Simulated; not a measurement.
# ZnWO6Sr2, PBEsol: a self-consistent calculation at fixed positions

Program: an electronic-structure code (development build), plane waves with its own PAW datasets. The cell matches entry 1541623 of the Crystallography Open Database, at 1.041 times its volume per atom.

## Input

Lengths are in Å, energies in eV and positions fractional. Keys for the starting density, mixing and convergence are left out.

```yaml
crystal:
  lattice:
    - [0.0, 4.031533, 4.031533]
    - [4.031533, 0.0, 4.031533]
    - [4.031533, 4.031533, 0.0]
  atoms:
    - { symbol: Zn, position: [0.5, 0.5, 0.5] }
    - { symbol: W, position: [0.0, 0.0, 0.0] }
    - { symbol: O, position: [0.725, 0.275, 0.275] }
    - { symbol: O, position: [0.275, 0.725, 0.275] }
    - { symbol: O, position: [0.275, 0.725, 0.725] }
    - { symbol: O, position: [0.725, 0.275, 0.725] }
    - { symbol: O, position: [0.275, 0.275, 0.725] }
    - { symbol: O, position: [0.725, 0.725, 0.275] }
    - { symbol: Sr, position: [0.25, 0.25, 0.25] }
    - { symbol: Sr, position: [0.75, 0.75, 0.75] }
kpoints:
  mp_grid: { grid: [4, 4, 4], shift: [0.0, 0.0, 0.0] }
magnetization:
  spin_polarized: false
scf:
  occupations: { method: methfessel_paxton, width: 0.1827 }
  lower_state_search: "off"
hamiltonian:
  pseudopotentials: { kind: paw }
  xc: pbesol
basis:
  ecutwfc: 420
```

## Result

- Free energy: -23888.9406 eV per cell, -2388.8941 eV per atom (its zero depends on the PAW datasets)
- Energy extrapolated to zero smearing: -23888.9453 eV per cell
- Valence electrons: 82
- k-points at the start of the run: 8
- Spin: not polarised

Electrons near each atom are the smooth valence density's integral over a sphere (radii in Å: Zn 1.40, W 1.40, O 0.95, Sr 1.40). The spheres may overlap, only waves up to 11 Å⁻¹ are summed, and the values aren't ionic charges.

| Atom | Electrons |
|---|---|
| Zn 1 | 14.01 |
| W 2 | 11.93 |
| O 3 | 5.62 |
| O 4 | 5.62 |
| O 5 | 5.62 |
| O 6 | 5.62 |
| O 7 | 5.62 |
| O 8 | 5.62 |
| Sr 9 | 7.97 |
| Sr 10 | 7.97 |

Long-wave Fourier components of the smooth valence density, as its integral over the cell times exp(-iG·r), in electrons:

| h k l | d, Å | Re | Im |
|---|---|---|---|
| 0 0 1 | 4.655 | -4.93 | 0.00 |
| 0 1 0 | 4.655 | -4.93 | 0.00 |
| 1 0 0 | 4.655 | -4.93 | 0.00 |
| 1 1 1 | 4.655 | -4.93 | 0.00 |
| 0 1 1 | 4.032 | 17.3 | 0.00 |
| 1 0 1 | 4.032 | 17.3 | 0.00 |
| 1 1 0 | 4.032 | 17.3 | 0.00 |
| 0 1 -1 | 2.851 | 15.7 | 0.00 |
| 1 0 -1 | 2.851 | 15.7 | 0.00 |
| 1 1 2 | 2.851 | 15.7 | 0.00 |
| 1 -1 0 | 2.851 | 15.7 | 0.00 |
| 1 2 1 | 2.851 | 15.7 | 0.00 |
| 2 1 1 | 2.851 | 15.7 | 0.00 |
| 0 1 2 | 2.431 | -0.93 | 0.00 |

This state isn't known to be the ground state.
